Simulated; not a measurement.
# Mn3Rh3As3, a composed functional: a self-consistent calculation at fixed positions

Program: an electronic-structure code (development build), plane waves with its own PAW datasets. The cell is a known structure type with other elements put in, at an estimated volume. It was generated, and needn't be a real material.

## Input

Lengths are in Å, energies in eV and positions fractional. Keys for the starting density, mixing and convergence are left out.

```yaml
crystal:
  lattice:
    - [6.58056, 0.0, 0.0]
    - [-3.29028, 5.698934, 0.0]
    - [0.0, 0.0, 3.650087]
  atoms:
    - { symbol: Mn, position: [0.594, 0.0, 0.5] }
    - { symbol: Mn, position: [0.406, 0.406, 0.5] }
    - { symbol: Mn, position: [0.0, 0.594, 0.5] }
    - { symbol: Rh, position: [0.257, 0.0, 0.0] }
    - { symbol: Rh, position: [0.743, 0.743, 0.0] }
    - { symbol: Rh, position: [0.0, 0.257, 0.0] }
    - { symbol: As, position: [0.0, 0.0, 0.5] }
    - { symbol: As, position: [0.3333, 0.6667, 0.0] }
    - { symbol: As, position: [0.6667, 0.3333, 0.0] }
kpoints:
  mp_grid: { grid: [3, 3, 5], shift: [0.0, 0.0, 0.0] }
magnetization:
  spin_polarized: false
scf:
  occupations: { method: gaussian, width: 0.0292 }
  lower_state_search: "off"
hamiltonian:
  pseudopotentials: { kind: paw }
  xc: { exchange: r2scan, correlation: pbesol }
basis:
  ecutwfc: 500
```

## Result

- Free energy: -45600.8300 eV per cell, -5066.7589 eV per atom (its zero depends on the PAW datasets)
- Energy extrapolated to zero smearing: -45600.8270 eV per cell
- Valence electrons: 141
- k-points at the start of the run: 12
- Spin: not polarised

Electrons near each atom are the smooth valence density's integral over a sphere (radii in Å: Mn 1.40, Rh 1.40, As 1.40). The spheres may overlap, only waves up to 11 Å⁻¹ are summed, and the values aren't ionic charges.

| Atom | Electrons |
|---|---|
| Mn 1 | 14.23 |
| Mn 2 | 14.23 |
| Mn 3 | 14.23 |
| Rh 4 | 16.45 |
| Rh 5 | 16.45 |
| Rh 6 | 16.45 |
| As 7 | 14.61 |
| As 8 | 14.40 |
| As 9 | 14.40 |

Long-wave Fourier components of the smooth valence density, as its integral over the cell times exp(-iG·r), in electrons:

| h k l | d, Å | Re | Im |
|---|---|---|---|
| 1 0 0 | 5.699 | 4.67 | 0.00 |
| 0 1 0 | 5.699 | 4.67 | 0.00 |
| 1 -1 0 | 5.699 | 4.66 | 0.00 |
| 0 0 1 | 3.650 | 13.6 | 0.00 |
| 1 1 0 | 3.290 | 5.25 | -1.71 |
| 2 -1 0 | 3.290 | 5.25 | 1.71 |
| 1 -2 0 | 3.290 | 5.25 | -1.71 |
| 0 1 1 | 3.074 | -3.46 | 0.00 |
| 0 1 -1 | 3.074 | -3.46 | 0.00 |
| 1 0 1 | 3.074 | -3.46 | 0.00 |
| 1 0 -1 | 3.074 | -3.46 | 0.00 |
| 1 -1 1 | 3.074 | -3.47 | 0.00 |
| 1 -1 -1 | 3.074 | -3.47 | 0.00 |
| 2 0 0 | 2.849 | 7.44 | 0.00 |

This state isn't known to be the ground state.
